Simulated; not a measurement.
# Na2P2F10, a composed functional: a self-consistent calculation at fixed positions

Program: an electronic-structure code (development build), plane waves with its own PAW datasets. The cell is a known structure type with other elements put in, at an estimated volume, with no exact symmetry. It was generated, and needn't be a real material.

## Input

Lengths are in Å, energies in eV and positions fractional. Keys for the starting density, mixing and convergence are left out.

```yaml
crystal:
  lattice:
    - [3.96008126, 3.87372948, -0.22405773]
    - [4.01140638, -3.92641672, -0.12328043]
    - [4.02597011, 0.06499245, -7.43222791]
  atoms:
    - { symbol: Na, position: [0.760987, 0.260997, 0.489151] }
    - { symbol: Na, position: [0.210096, 0.792188, 0.985377] }
    - { symbol: P, position: [0.856753, 0.626167, 0.76191] }
    - { symbol: P, position: [0.599319, 0.893101, 0.289688] }
    - { symbol: F, position: [0.021821, 0.40098, 0.268837] }
    - { symbol: F, position: [0.446318, 0.108234, 0.744895] }
    - { symbol: F, position: [0.888328, 0.824715, 0.582575] }
    - { symbol: F, position: [0.883996, 0.922404, 0.111344] }
    - { symbol: F, position: [0.085892, 0.551852, 0.848688] }
    - { symbol: F, position: [0.568886, 0.081255, 0.351164] }
    - { symbol: F, position: [0.781809, 0.371664, 0.754128] }
    - { symbol: F, position: [0.349171, 0.822302, 0.215482] }
    - { symbol: F, position: [0.520682, 0.499357, 0.976341] }
    - { symbol: F, position: [0.547058, 0.526759, 0.47228] }
kpoints:
  mp_grid: { grid: [4, 4, 3], shift: [0.5, 0.0, 0.5] }
magnetization:
  spin_polarized: false
scf:
  occupations: { method: fermi_dirac }
  lower_state_search: "off"
hamiltonian:
  pseudopotentials: { kind: paw }
  xc: { exchange: r2scan, correlation: pbe }
basis:
  ecutwfc: 500
```

## Result

- Free energy: -12588.7188 eV per cell, -899.1942 eV per atom (its zero depends on the PAW datasets)
- Energy extrapolated to zero smearing: -12588.6026 eV per cell
- Valence electrons: 98
- k-points at the start of the run: 24
- Spin: not polarised

Electrons near each atom are the smooth valence density's integral over a sphere (radii in Å: Na 1.40, P 1.39, F 0.96). The spheres may overlap, only waves up to 11 Å⁻¹ are summed, and the values aren't ionic charges.

| Atom | Electrons |
|---|---|
| Na 1 | 9.44 |
| Na 2 | 8.54 |
| P 3 | 8.52 |
| P 4 | 8.36 |
| F 5 | 6.77 |
| F 6 | 6.73 |
| F 7 | 6.91 |
| F 8 | 6.78 |
| F 9 | 6.76 |
| F 10 | 7.04 |
| F 11 | 6.88 |
| F 12 | 6.67 |
| F 13 | 6.66 |
| F 14 | 6.67 |

Long-wave Fourier components of the smooth valence density, as its integral over the cell times exp(-iG·r), in electrons:

| h k l | d, Å | Re | Im |
|---|---|---|---|
| 0 0 1 | 7.248 | -0.65 | -0.60 |
| 1 0 1 | 5.264 | 2.78 | -16.3 |
| 0 1 1 | 5.262 | 1.96 | 3.86 |
| 0 1 0 | 5.206 | -5.25 | 5.64 |
| 1 0 0 | 5.082 | -3.62 | 12.7 |
| 1 1 1 | 3.984 | 0.30 | -1.21 |
| 1 -1 0 | 3.899 | -21.0 | -8.49 |
| 1 0 2 | 3.739 | 0.02 | -4.80 |
| 0 1 2 | 3.691 | 4.00 | -5.57 |
| 0 1 -1 | 3.633 | -5.85 | 24.7 |
| 0 0 2 | 3.624 | -1.51 | 6.73 |
| 1 1 2 | 3.567 | 37.2 | 2.09 |
| 1 0 -1 | 3.549 | 9.19 | -22.5 |
| 1 -1 1 | 3.472 | 18.2 | 1.05 |

This state isn't known to be the ground state.
